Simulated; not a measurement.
# Si4Hf4, a composed functional: a self-consistent calculation at fixed positions

Program: an electronic-structure code (development build), plane waves with its own PAW datasets. The cell is strained, with displaced atoms. It was generated, and needn't be a real material.

## Input

Lengths are in Å, energies in eV and positions fractional. Keys for the starting density, mixing and convergence are left out.

```yaml
crystal:
  lattice:
    - [6.846425, 0.063101, 0.020202]
    - [0.03455, 3.774494, 0.038108]
    - [0.015317, 0.052767, 5.262711]
  atoms:
    - { symbol: Si, position: [0.074108, 0.219204, 0.635716] }
    - { symbol: Si, position: [0.444434, 0.746058, 0.121858] }
    - { symbol: Si, position: [0.552428, 0.271448, 0.871265] }
    - { symbol: Si, position: [0.96976, 0.749894, 0.362327] }
    - { symbol: Hf, position: [0.165507, 0.223668, 0.119842] }
    - { symbol: Hf, position: [0.326236, 0.72465, 0.599785] }
    - { symbol: Hf, position: [0.678546, 0.269035, 0.390953] }
    - { symbol: Hf, position: [0.828343, 0.774638, 0.861393] }
kpoints:
  mp_grid: { grid: [2, 3, 2], shift: [0, 0, 0] }
magnetization:
  spin_polarized: false
scf:
  occupations: { method: fermi_dirac, width: 0.0419 }
hamiltonian:
  pseudopotentials: { kind: paw }
  xc:
    exchange: pbe
    correlation: pbe
    exx: { coeff: 0.401, omega: 0.309 }
basis:
  ecutwfc: 420
```

## Result

The hybrid ran on the mesh above. Its free energy and density were then corrected to a 3×5×4 mesh, by adding the change that a PBE run showed between the two meshes.

- Free energy: -65440.0986 eV per cell, -8180.0123 eV per atom (its zero depends on the PAW datasets)
- Valence electrons: 120
- k-points at the start of the run: 8
- Spin: not polarised

Electrons near each atom are the smooth valence density's integral over a sphere (radii in Å: Si 1.40, Hf 1.40). The spheres may overlap, only waves up to 11 Å⁻¹ are summed, and the values aren't ionic charges.

| Atom | Electrons |
|---|---|
| Si 1 | 3.91 |
| Si 2 | 3.81 |
| Si 3 | 3.83 |
| Si 4 | 3.86 |
| Hf 5 | 24.14 |
| Hf 6 | 24.16 |
| Hf 7 | 23.98 |
| Hf 8 | 24.03 |

Long-wave Fourier components of the smooth valence density, as its integral over the cell times exp(-iG·r), in electrons:

| h k l | d, Å | Re | Im |
|---|---|---|---|
| 1 0 0 | 6.846 | 1.98 | -0.13 |
| 0 0 1 | 5.262 | -4.46 | 0.85 |
| 1 0 1 | 4.183 | 19.8 | -0.35 |
| 1 0 -1 | 4.161 | 26.9 | -0.67 |
| 0 1 0 | 3.773 | 0.89 | -0.01 |
| 2 0 0 | 3.423 | -37.5 | -0.69 |
| 1 1 0 | 3.330 | 6.73 | -0.61 |
| 1 -1 0 | 3.279 | 4.74 | 1.23 |
| 0 1 1 | 3.096 | -35.7 | -2.19 |
| 0 1 -1 | 3.038 | 50.3 | -1.89 |
| 2 0 1 | 2.877 | -31.3 | -3.17 |
| 2 0 -1 | 2.862 | 39.4 | -1.55 |
| 1 1 1 | 2.841 | -50.6 | -3.41 |
| 1 -1 -1 | 2.802 | 45.2 | -2.92 |

This state isn't known to be the ground state.
